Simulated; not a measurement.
# TiO3Eu, r2SCAN: a self-consistent calculation at fixed positions

Program: an electronic-structure code (development build), plane waves with its own PAW datasets. The cell is strained, with displaced atoms. It was generated, and needn't be a real material.

## Input

Lengths are in Å, energies in eV and positions fractional. Keys for the starting density, mixing and convergence are left out.

```yaml
crystal:
  lattice:
    - [4.021369, 0.08772, -0.017217]
    - [0.08772, 3.796334, -0.03418]
    - [-0.017217, -0.03418, 3.984144]
  atoms:
    - { symbol: Ti, position: [0.492016, 0.469165, 0.485893] }
    - { symbol: O, position: [0.488653, 0.524145, 0.997476] }
    - { symbol: O, position: [0.01224, 0.498861, 0.485341] }
    - { symbol: O, position: [0.49844, 0.983897, 0.496682] }
    - { symbol: Eu, position: [0.015969, 0.973338, 0.002238] }
kpoints:
  mp_grid: { grid: [5, 5, 5], shift: [0.5, 0.0, 0.0] }
magnetization:
  spin_polarized: false
scf:
  occupations: { method: fermi_dirac }
  lower_state_search: standard
hamiltonian:
  pseudopotentials: { kind: paw }
  xc: r2scan
basis:
  ecutwfc: 500
```

## Result

- Free energy: -12992.1743 eV per cell, -2598.4349 eV per atom (its zero depends on the PAW datasets)
- Energy extrapolated to zero smearing: -12992.0954 eV per cell
- Valence electrons: 47
- k-points at the start of the run: 63
- Spin: not polarised

Electrons near each atom are the smooth valence density's integral over a sphere (radii in Å: Ti 1.40, O 0.95, Eu 1.40). The spheres may overlap, only waves up to 11 Å⁻¹ are summed, and the values aren't ionic charges.

| Atom | Electrons |
|---|---|
| Ti 1 | 12.06 |
| O 2 | 5.75 |
| O 3 | 5.75 |
| O 4 | 5.81 |
| Eu 5 | 14.66 |

Long-wave Fourier components of the smooth valence density, as the integral over the cell of the density times exp(-iG·r), in electrons:

| h k l | d, Å | Re | Im |
|---|---|---|---|
| 1 0 0 | 4.018 | -2.02 | -2.47 |
| 0 0 1 | 3.984 | -1.92 | -1.45 |
| 0 1 0 | 3.793 | -1.99 | 1.56 |
| 1 0 -1 | 2.840 | 11.7 | -0.60 |
| 1 1 0 | 2.822 | 11.4 | 1.76 |
| 1 0 1 | 2.818 | 11.5 | -0.40 |
| 0 1 -1 | 2.771 | 11.3 | 2.35 |
| 0 1 1 | 2.724 | 10.9 | 3.70 |
| 1 -1 0 | 2.699 | 10.7 | -1.58 |
| 1 1 -1 | 2.323 | 12.7 | -0.92 |
| 1 1 1 | 2.283 | 12.7 | -1.15 |
| 1 -1 1 | 2.241 | 11.8 | -1.04 |
| 1 -1 -1 | 2.227 | 11.8 | -0.77 |
| 2 0 0 | 2.009 | 19.8 | -0.68 |

This state isn't known to be the ground state. Spin polarisation was switched off, and a magnetic state may lie much lower.
